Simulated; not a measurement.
# YV2O7K3, PBE: a self-consistent calculation at fixed positions

Program: an electronic-structure code (development build), plane waves with its own PAW datasets. The cell is a crystal's, with a point defect. It was generated, and needn't be a real material.

## Input

Lengths are in Å, energies in eV and positions fractional. Keys for the starting density, mixing and convergence are left out.

```yaml
crystal:
  lattice:
    - [6.066745, -0.079443, -0.004027]
    - [-3.102172, 5.387613, -0.014658]
    - [-0.005217, -0.02494, 7.727841]
  atoms:
    - { symbol: "Y", position: [0.991919, 0.998762, 0.490181] }
    - { symbol: V, position: [0.676371, 0.328027, 0.748166] }
    - { symbol: V, position: [0.334851, 0.671078, 0.258311] }
    - { symbol: O, position: [0.664097, 0.32296, 0.964477] }
    - { symbol: O, position: [0.330099, 0.654684, 0.034215] }
    - { symbol: O, position: [0.330623, 0.162595, 0.67085] }
    - { symbol: O, position: [0.809411, 0.636318, 0.676655] }
    - { symbol: O, position: [0.154067, 0.344427, 0.320484] }
    - { symbol: O, position: [0.147563, 0.797866, 0.324613] }
    - { symbol: O, position: [0.645896, 0.824454, 0.322119] }
    - { symbol: K, position: [0.65151, 0.333555, 0.293254] }
    - { symbol: K, position: [0.323289, 0.653595, 0.703322] }
    - { symbol: K, position: [0.010172, 0.99867, 0.998546] }
kpoints:
  mp_grid: { grid: [4, 4, 3], shift: [0.5, 0.5, 0.5] }
magnetization:
  spin_polarized: false
scf:
  occupations: { method: fermi_dirac }
  lower_state_search: "off"
hamiltonian:
  pseudopotentials: { kind: paw }
  xc: pbe
total_charge: -2
basis:
  ecutwfc: 420
```

## Result

- Free energy: -18257.4187 eV per cell, -1404.4168 eV per atom (its zero depends on the PAW datasets)
- Energy extrapolated to zero smearing: -18257.2645 eV per cell
- Valence electrons: 108
- k-points at the start of the run: 24
- Spin: not polarised

Electrons near each atom are the smooth valence density's integral over a sphere (radii in Å: Y 1.40, V 1.40, O 0.95, K 1.40). The spheres may overlap, only waves up to 11 Å⁻¹ are summed, and the values aren't ionic charges.

| Atom | Electrons |
|---|---|
| Y 1 | 9.03 |
| V 2 | 13.72 |
| V 3 | 14.54 |
| O 4 | 5.71 |
| O 5 | 5.67 |
| O 6 | 5.66 |
| O 7 | 5.70 |
| O 8 | 5.70 |
| O 9 | 5.73 |
| O 10 | 5.79 |
| K 11 | 7.89 |
| K 12 | 7.90 |
| K 13 | 7.82 |

Long-wave Fourier components of the smooth valence density, as its integral over the cell times exp(-iG·r), in electrons:

| h k l | d, Å | Re | Im |
|---|---|---|---|
| 0 0 1 | 7.728 | -8.44 | -5.65 |
| 0 1 0 | 5.346 | -7.92 | 4.34 |
| 1 -1 0 | 5.335 | -2.19 | -3.61 |
| 1 0 0 | 5.218 | -5.45 | -4.57 |
| 0 1 -1 | 4.410 | -18.9 | -0.64 |
| 1 -1 1 | 4.394 | 14.2 | 2.94 |
| 1 -1 -1 | 4.387 | -27.8 | -0.67 |
| 0 1 1 | 4.384 | 10.5 | -4.89 |
| 1 0 -1 | 4.333 | 8.62 | 3.82 |
| 1 0 1 | 4.316 | -18.4 | -0.55 |
| 0 0 2 | 3.864 | -22.8 | 5.18 |
| 0 1 -2 | 3.141 | 16.5 | -4.50 |
| 1 -1 2 | 3.132 | 13.7 | -0.69 |
| 1 -1 -2 | 3.127 | 19.1 | 3.88 |

This state isn't known to be the ground state.
